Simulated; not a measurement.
# Bi4Ca4Au4, a composed functional: a self-consistent calculation at fixed positions

Program: an electronic-structure code (development build), plane waves with its own PAW datasets. The cell is a known structure type with other elements put in, at an estimated volume. It was generated, and needn't be a real material.

## Input

Lengths are in Å, energies in eV and positions fractional. Keys for the starting density, mixing and convergence are left out.

```yaml
crystal:
  lattice:
    - [7.714248, 0.0, 0.0]
    - [0.0, 4.800766, 0.0]
    - [0.0, 0.0, 8.771796]
  atoms:
    - { symbol: Bi, position: [0.1618, 0.25, 0.06539] }
    - { symbol: Bi, position: [0.3382, 0.75, 0.56539] }
    - { symbol: Bi, position: [0.6618, 0.25, 0.43461] }
    - { symbol: Bi, position: [0.8382, 0.75, 0.93461] }
    - { symbol: Ca, position: [0.0209, 0.25, 0.6858] }
    - { symbol: Ca, position: [0.4791, 0.75, 0.1858] }
    - { symbol: Ca, position: [0.5209, 0.25, 0.8142] }
    - { symbol: Ca, position: [0.9791, 0.75, 0.3142] }
    - { symbol: Au, position: [0.27457, 0.25, 0.38338] }
    - { symbol: Au, position: [0.22543, 0.75, 0.88338] }
    - { symbol: Au, position: [0.77457, 0.25, 0.11662] }
    - { symbol: Au, position: [0.72543, 0.75, 0.61662] }
kpoints:
  mp_grid: { grid: [3, 4, 2], shift: [0.5, 0.0, 0.5] }
magnetization:
  spin_polarized: false
scf:
  occupations: { method: gaussian, width: 0.247 }
  lower_state_search: "off"
hamiltonian:
  pseudopotentials: { kind: paw }
  xc: { exchange: { slater: 0.55, rpw86: 0.45 }, correlation: pbe }
basis:
  ecutwfc: 420
```

## Result

- Free energy: -107915.8258 eV per cell, -8992.9855 eV per atom (its zero depends on the PAW datasets)
- Energy extrapolated to zero smearing: -107915.7431 eV per cell
- Valence electrons: 176
- k-points at the start of the run: 6
- Spin: not polarised

Electrons near each atom are the smooth valence density's integral over a sphere (radii in Å: Bi 1.40, Ca 1.40, Au 1.40). The spheres may overlap, only waves up to 11 Å⁻¹ are summed, and the values aren't ionic charges.

| Atom | Electrons |
|---|---|
| Bi 1 | 12.87 |
| Bi 2 | 12.87 |
| Bi 3 | 12.87 |
| Bi 4 | 12.87 |
| Ca 5 | 8.36 |
| Ca 6 | 8.36 |
| Ca 7 | 8.36 |
| Ca 8 | 8.36 |
| Au 9 | 17.82 |
| Au 10 | 17.82 |
| Au 11 | 17.82 |
| Au 12 | 17.82 |

Long-wave Fourier components of the smooth valence density, as the integral over the cell of the density times exp(-iG·r), in electrons:

| h k l | d, Å | Re | Im |
|---|---|---|---|
| 1 0 1 | 5.793 | 18.7 | 0.00 |
| 1 0 -1 | 5.793 | 18.7 | 0.00 |
| 0 0 2 | 4.386 | 15.8 | 0.00 |
| 0 1 1 | 4.211 | -30.5 | 0.00 |
| 0 1 -1 | 4.211 | 30.5 | 0.00 |
| 2 0 0 | 3.857 | -45.5 | 0.00 |
| 1 0 2 | 3.813 | 27.9 | 0.00 |
| 1 0 -2 | 3.813 | -27.9 | 0.00 |
| 1 1 1 | 3.696 | 11.7 | 0.00 |
| 1 1 -1 | 3.696 | 11.7 | 0.00 |
| 1 -1 1 | 3.696 | -11.7 | 0.00 |
| 1 -1 -1 | 3.696 | -11.7 | 0.00 |
| 2 0 1 | 3.531 | 3.64 | 0.00 |
| 2 0 -1 | 3.531 | -3.64 | 0.00 |

This state isn't known to be the ground state.
